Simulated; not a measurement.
# FeClO4, a composed functional: a self-consistent calculation at fixed positions

Program: an electronic-structure code (development build), plane waves with its own PAW datasets. The cell is a known structure type with other elements put in, at an estimated volume. It was generated, and needn't be a real material.

## Input

Lengths are in Å, energies in eV and positions fractional. Keys for the starting density, mixing and convergence are left out.

```yaml
crystal:
  lattice:
    - [0.0, 3.506586, 3.506586]
    - [3.506586, 0.0, 3.506586]
    - [3.506586, 3.506586, 0.0]
  atoms:
    - { symbol: Fe, position: [0.5, 0.5, 0.5], spin: 4.0 }
    - { symbol: Cl, position: [0.0, 0.0, 0.0], spin: 0.0 }
    - { symbol: O, position: [0.127, 0.127, 0.127], spin: 0.0 }
    - { symbol: O, position: [0.619, 0.127, 0.127], spin: 0.0 }
    - { symbol: O, position: [0.127, 0.127, 0.619], spin: 0.0 }
    - { symbol: O, position: [0.127, 0.619, 0.127], spin: 0.0 }
kpoints:
  mp_grid: { grid: [5, 5, 5], shift: [0, 0, 0] }
magnetization:
  spin_polarized: true
scf:
  occupations: { method: fermi_dirac, width: 0.1062 }
hamiltonian:
  pseudopotentials: { kind: paw }
  xc: { exchange: pbe, correlation: pbe, exx: { coeff: 0.449 } }
basis:
  ecutwfc: 420
```

## Result

- Free energy: -7815.2318 eV per cell, -1302.5386 eV per atom (its zero depends on the PAW datasets)
- Energy extrapolated to zero smearing: -7815.2318 eV per cell
- Valence electrons: 47
- k-points at the start of the run: 10
- Spin: collinear
- Total spin moment of the cell: about 3.0 μB

Electrons near each atom are the smooth valence density's integral over a sphere (radii in Å: Fe 1.40, Cl 1.28, O 0.95). The spheres may overlap, only waves up to 11 Å⁻¹ are summed, and the values aren't ionic charges. The spin moments are the program's own, from other spheres that don't overlap.

| Atom | Electrons | Spin moment, μB |
|---|---|---|
| Fe 1 | 14.75 | 2.90 |
| Cl 2 | 9.13 | 0.00 |
| O 3 | 5.80 | 0.00 |
| O 4 | 5.80 | 0.00 |
| O 5 | 5.80 | 0.00 |
| O 6 | 5.80 | 0.01 |

Long-wave Fourier components of the smooth valence density, as its integral over the cell times exp(-iG·r), in electrons:

| h k l | d, Å | Re | Im |
|---|---|---|---|
| 0 0 1 | 4.049 | -1.87 | -7.52 |
| 0 1 0 | 4.049 | -1.87 | -7.50 |
| 1 0 0 | 4.049 | -1.87 | -7.52 |
| 1 1 1 | 4.049 | -1.87 | 7.52 |
| 0 1 1 | 3.507 | 15.6 | -0.01 |
| 1 0 1 | 3.507 | 15.6 | 0.01 |
| 1 1 0 | 3.507 | 15.6 | -0.01 |
| 0 1 -1 | 2.479 | 12.3 | -0.01 |
| 1 0 -1 | 2.479 | 12.3 | 0.00 |
| 1 1 2 | 2.479 | 12.3 | 0.00 |
| 1 2 1 | 2.479 | 12.3 | -0.01 |
| 1 -1 0 | 2.479 | 12.3 | 0.01 |
| 2 1 1 | 2.479 | 12.3 | 0.00 |
| 0 1 2 | 2.115 | -12.3 | -4.63 |

This state isn't known to be the ground state.
